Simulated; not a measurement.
# MnF3Tl, PBE: a self-consistent calculation at fixed positions

Program: an electronic-structure code (development build), plane waves with its own PAW datasets. The cell is a known structure type with other elements put in, at an estimated volume. It was generated, and needn't be a real material.

## Input

Lengths are in Å, energies in eV and positions fractional. Keys for the starting density, mixing and convergence are left out.

```yaml
crystal:
  lattice:
    - [4.32263864, 0.0, 0.0]
    - [0.0, 4.32263864, 0.0]
    - [0.0, 0.0, 4.32263864]
  atoms:
    - { symbol: Mn, position: [0.0, 0.0, 0.0], spin: 5.0 }
    - { symbol: F, position: [0.5, 0.0, 0.0] }
    - { symbol: F, position: [0.0, 0.5, 0.0] }
    - { symbol: F, position: [0.0, 0.0, 0.5] }
    - { symbol: Tl, position: [0.5, 0.5, 0.5] }
kpoints:
  mp_grid: { grid: [4, 4, 4], shift: [0.5, 0.5, 0.5] }
magnetization:
  spin_polarized: true
scf:
  occupations: { method: fermi_dirac, width: 0.0221 }
hamiltonian:
  pseudopotentials: { kind: paw }
  xc: pbe
basis:
  ecutwfc: 420
```

## Result

- Free energy: -17770.4006 eV per cell, -3554.0801 eV per atom (its zero depends on the PAW datasets)
- Energy extrapolated to zero smearing: -17770.4006 eV per cell
- Valence electrons: 49
- k-points at the start of the run: 4
- Spin: collinear
- Total spin moment of the cell: about 5.0 μB

Electrons near each atom are the smooth valence density's integral over a sphere (radii in Å: Mn 1.40, F 0.96, Tl 1.40). The spheres may overlap, only waves up to 11 Å⁻¹ are summed, and the values aren't ionic charges. The spin moments are the program's own, from other spheres that don't overlap.

| Atom | Electrons | Spin moment, μB |
|---|---|---|
| Mn 1 | 13.97 | 4.23 |
| F 2 | 6.69 | 0.07 |
| F 3 | 6.69 | 0.07 |
| F 4 | 6.69 | 0.07 |
| Tl 5 | 11.10 | 0.00 |

Long-wave Fourier components of the smooth valence density, as its integral over the cell times exp(-iG·r), in electrons:

| h k l | d, Å | Re | Im |
|---|---|---|---|
| 0 0 1 | 4.323 | 9.17 | 0.00 |
| 0 1 0 | 4.323 | 9.17 | 0.00 |
| 1 0 0 | 4.323 | 9.17 | 0.00 |
| 0 1 1 | 3.057 | 11.9 | 0.00 |
| 0 1 -1 | 3.057 | 11.9 | 0.00 |
| 1 0 1 | 3.057 | 11.9 | 0.00 |
| 1 0 -1 | 3.057 | 11.9 | 0.00 |
| 1 1 0 | 3.057 | 11.9 | 0.00 |
| 1 -1 0 | 3.057 | 11.9 | 0.00 |
| 1 1 1 | 2.496 | -11.1 | 0.00 |
| 1 1 -1 | 2.496 | -11.1 | 0.00 |
| 1 -1 1 | 2.496 | -11.1 | 0.00 |
| 1 -1 -1 | 2.496 | -11.1 | 0.00 |
| 0 0 2 | 2.161 | 25.6 | 0.00 |

This state isn't known to be the ground state.
